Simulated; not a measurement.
# Os3Tb3Ga9, PBE: a self-consistent calculation at fixed positions

Program: an electronic-structure code (development build), plane waves with its own PAW datasets. The cell is strained, with displaced atoms. It was generated, and needn't be a real material.

## Input

Lengths are in Å, energies in eV and positions fractional. Keys for the starting density, mixing and convergence are left out.

```yaml
crystal:
  lattice:
    - [6.401952, 0.010925, 0.036412]
    - [0.010925, 6.328384, 0.015194]
    - [0.036412, 0.015194, 6.445499]
  atoms:
    - { symbol: Os, position: [0.005468, 0.51636, 0.512478] }
    - { symbol: Os, position: [0.508038, 0.0193, 0.484243] }
    - { symbol: Os, position: [0.50051, 0.472402, 0.974694] }
    - { symbol: Tb, position: [0.475645, 0.016357, 0.002589] }
    - { symbol: Tb, position: [0.010902, 0.510805, 0.008285] }
    - { symbol: Tb, position: [0.979538, 0.978313, 0.490513] }
    - { symbol: Ga, position: [0.012762, 0.004678, 0.990483] }
    - { symbol: Ga, position: [0.312873, 0.291687, 0.2643] }
    - { symbol: Ga, position: [0.723312, 0.288988, 0.270735] }
    - { symbol: Ga, position: [0.715362, 0.707162, 0.27554] }
    - { symbol: Ga, position: [0.327276, 0.71889, 0.308614] }
    - { symbol: Ga, position: [0.301563, 0.687982, 0.685285] }
    - { symbol: Ga, position: [0.721978, 0.702032, 0.717803] }
    - { symbol: Ga, position: [0.750787, 0.295083, 0.718455] }
    - { symbol: Ga, position: [0.303643, 0.294015, 0.709269] }
kpoints:
  mp_grid: { grid: [3, 3, 3], shift: [0.0, 0.5, 0.5] }
magnetization:
  spin_polarized: false
scf:
  occupations: { method: fermi_dirac }
  lower_state_search: "off"
hamiltonian:
  pseudopotentials: { kind: paw }
  xc: pbe
basis:
  ecutwfc: 420
```

## Result

- Free energy: -98022.0359 eV per cell, -6534.8024 eV per atom (its zero depends on the PAW datasets)
- Energy extrapolated to zero smearing: -98020.8853 eV per cell
- Valence electrons: 222
- k-points at the start of the run: 14
- Spin: not polarised

Electrons near each atom are the smooth valence density's integral over a sphere (radii in Å: Os 1.40, Tb 1.40, Ga 1.40). The spheres may overlap, only waves up to 11 Å⁻¹ are summed, and the values aren't ionic charges.

| Atom | Electrons |
|---|---|
| Os 1 | 14.95 |
| Os 2 | 14.89 |
| Os 3 | 15.04 |
| Tb 4 | 17.08 |
| Tb 5 | 17.00 |
| Tb 6 | 17.01 |
| Ga 7 | 11.85 |
| Ga 8 | 12.39 |
| Ga 9 | 12.30 |
| Ga 10 | 12.28 |
| Ga 11 | 12.38 |
| Ga 12 | 12.43 |
| Ga 13 | 12.33 |
| Ga 14 | 12.34 |
| Ga 15 | 12.41 |

Long-wave Fourier components of the smooth valence density, as its integral over the cell times exp(-iG·r), in electrons:

| h k l | d, Å | Re | Im |
|---|---|---|---|
| 0 0 1 | 6.445 | -6.69 | -0.22 |
| 1 0 0 | 6.402 | -9.78 | 0.70 |
| 0 1 0 | 6.328 | -11.4 | -1.75 |
| 1 0 1 | 4.568 | -10.2 | 1.37 |
| 0 1 1 | 4.526 | -9.98 | -15.7 |
| 1 0 -1 | 4.516 | -11.2 | -6.61 |
| 1 1 0 | 4.508 | -11.0 | 6.46 |
| 0 1 -1 | 4.505 | -11.1 | -2.89 |
| 1 -1 0 | 4.493 | -9.93 | -5.80 |
| 1 1 1 | 3.714 | -2.73 | -1.49 |
| 1 -1 1 | 3.694 | 3.40 | -5.13 |
| 1 -1 -1 | 3.678 | 5.77 | -9.67 |
| 1 1 -1 | 3.675 | -1.27 | -6.33 |
| 0 0 2 | 3.223 | 8.03 | -1.08 |

This state isn't known to be the ground state.
